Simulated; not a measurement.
# Hg2In2Se4, r2SCAN: a self-consistent calculation at fixed positions

Program: an electronic-structure code (development build), plane waves with its own PAW datasets. The cell is a known structure type with other elements put in, then strained and with its atoms displaced. It was generated, and needn't be a real material.

## Input

Lengths are in Å, energies in eV and positions fractional. Keys for the starting density, mixing and convergence are left out.

```yaml
crystal:
  lattice:
    - [0.05873, 6.060562, -0.030746]
    - [5.780936, 0.05873, -0.04398]
    - [2.963686, 3.090303, -5.904436]
  atoms:
    - { symbol: Hg, position: [0.004398, 0.991729, 0.994361] }
    - { symbol: Hg, position: [0.735477, 0.248857, 0.503504] }
    - { symbol: In, position: [0.509388, 0.473808, 0.004525] }
    - { symbol: In, position: [0.242987, 0.737748, 0.520361] }
    - { symbol: Se, position: [0.375322, 0.368227, 0.718743] }
    - { symbol: Se, position: [0.648821, 0.105312, 0.230995] }
    - { symbol: Se, position: [0.858602, 0.889124, 0.748998] }
    - { symbol: Se, position: [0.096014, 0.600664, 0.250309] }
kpoints:
  mp_grid: { grid: [4, 4, 3], shift: [0.0, 0.5, 0.0] }
magnetization:
  spin_polarized: false
scf:
  occupations: { method: fermi_dirac, width: 0.0105 }
  lower_state_search: "off"
hamiltonian:
  pseudopotentials: { kind: paw }
  xc: r2scan
basis:
  ecutwfc: 500
```

## Result

- Free energy: -60791.5786 eV per cell, -7598.9473 eV per atom (its zero depends on the PAW datasets)
- Energy extrapolated to zero smearing: -60791.5779 eV per cell
- Valence electrons: 130
- k-points at the start of the run: 24
- Spin: not polarised

Electrons near each atom are the smooth valence density's integral over a sphere (radii in Å: Hg 1.40, In 1.40, Se 1.40). The spheres may overlap, only waves up to 11 Å⁻¹ are summed, and the values aren't ionic charges.

| Atom | Electrons |
|---|---|
| Hg 1 | 18.87 |
| Hg 2 | 18.91 |
| In 3 | 11.54 |
| In 4 | 11.57 |
| Se 5 | 15.39 |
| Se 6 | 15.30 |
| Se 7 | 15.27 |
| Se 8 | 15.24 |

Long-wave Fourier components of the smooth valence density, as its integral over the cell times exp(-iG·r), in electrons:

| h k l | d, Å | Re | Im |
|---|---|---|---|
| 0 0 1 | 5.866 | -1.11 | 1.88 |
| 1 0 1 | 5.406 | 11.4 | -6.31 |
| 1 0 0 | 5.362 | 7.45 | 10.8 |
| 0 1 1 | 5.216 | 10.0 | 9.06 |
| 0 1 0 | 5.154 | 6.77 | -8.81 |
| 1 1 1 | 4.224 | -0.38 | 2.68 |
| 1 -1 0 | 4.142 | 0.03 | 0.69 |
| 1 1 2 | 3.457 | 56.1 | -44.0 |
| 1 1 0 | 3.399 | 39.7 | 49.9 |
| 1 -1 -1 | 3.389 | 38.9 | -46.5 |
| 1 -1 1 | 3.377 | 40.8 | 43.3 |
| 1 0 2 | 3.301 | -0.36 | 7.75 |
| 1 0 -1 | 3.271 | 4.38 | 0.18 |
| 0 1 2 | 3.262 | 0.10 | -3.40 |

This state isn't known to be the ground state.
